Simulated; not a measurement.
# Co2Zn2O7, PBE: a self-consistent calculation at fixed positions

Program: an electronic-structure code (development build), plane waves with its own PAW datasets. The cell is a known structure type with other elements put in, then strained and with its atoms displaced. It was generated, and needn't be a real material.

## Input

Lengths are in Å, energies in eV and positions fractional. Keys for the starting density, mixing and convergence are left out.

```yaml
crystal:
  lattice:
    - [-4.468379, 0.007853, -0.004189]
    - [-0.704373, -4.208544, 3.186447]
    - [-0.719172, 4.195227, 3.165621]
  atoms:
    - { symbol: Co, position: [0.492145, 0.310637, 0.690159] }
    - { symbol: Co, position: [0.47684, 0.693046, 0.330131] }
    - { symbol: Zn, position: [0.084799, 0.21462, 0.202998] }
    - { symbol: Zn, position: [0.921451, 0.812224, 0.794698] }
    - { symbol: O, position: [0.784325, 0.357992, 0.348547] }
    - { symbol: O, position: [0.233751, 0.633904, 0.653819] }
    - { symbol: O, position: [0.282698, 0.086053, 0.367768] }
    - { symbol: O, position: [0.72193, 0.612196, 0.919711] }
    - { symbol: O, position: [0.7263, 0.931375, 0.628085] }
    - { symbol: O, position: [0.302869, 0.339942, 0.074825] }
    - { symbol: O, position: [0.987838, 0.997591, 0.012121] }
kpoints:
  mp_grid: { grid: [4, 4, 4], shift: [0.0, 0.5, 0.5] }
magnetization:
  spin_polarized: false
scf:
  occupations: { method: fermi_dirac }
  lower_state_search: "off"
hamiltonian:
  pseudopotentials: { kind: paw }
  xc: pbe
basis:
  ecutwfc: 420
```

## Result

- Free energy: -20830.7565 eV per cell, -1893.7051 eV per atom (its zero depends on the PAW datasets)
- Energy extrapolated to zero smearing: -20830.5758 eV per cell
- Valence electrons: 100
- k-points at the start of the run: 32
- Spin: not polarised

Electrons near each atom are the smooth valence density's integral over a sphere (radii in Å: Co 1.39, Zn 1.40, O 0.95). The spheres may overlap, only waves up to 11 Å⁻¹ are summed, and the values aren't ionic charges.

| Atom | Electrons |
|---|---|
| Co 1 | 16.39 |
| Co 2 | 16.24 |
| Zn 3 | 18.16 |
| Zn 4 | 17.09 |
| O 5 | 5.88 |
| O 6 | 5.80 |
| O 7 | 5.77 |
| O 8 | 5.61 |
| O 9 | 5.80 |
| O 10 | 5.90 |
| O 11 | 6.33 |

Long-wave Fourier components of the smooth valence density, as its integral over the cell times exp(-iG·r), in electrons:

| h k l | d, Å | Re | Im |
|---|---|---|---|
| 0 1 0 | 5.080 | -3.66 | -2.06 |
| 0 0 1 | 5.056 | -5.49 | 0.57 |
| 1 0 0 | 4.361 | -9.19 | -2.49 |
| 0 1 -1 | 4.202 | 9.94 | -2.05 |
| 1 0 1 | 3.634 | 5.75 | 0.47 |
| 1 1 0 | 3.631 | 6.96 | 1.67 |
| 0 1 1 | 3.177 | -3.44 | -2.23 |
| 1 -1 0 | 3.060 | 27.3 | 0.82 |
| 1 0 -1 | 3.048 | 29.4 | 2.11 |
| 1 -1 1 | 3.033 | 37.9 | -0.46 |
| 1 1 -1 | 3.019 | 38.0 | 0.26 |
| 1 1 1 | 2.884 | -46.7 | 1.44 |
| 0 2 -1 | 2.568 | 21.4 | -1.33 |
| 0 1 -2 | 2.558 | 23.4 | 3.13 |

This state isn't known to be the ground state.
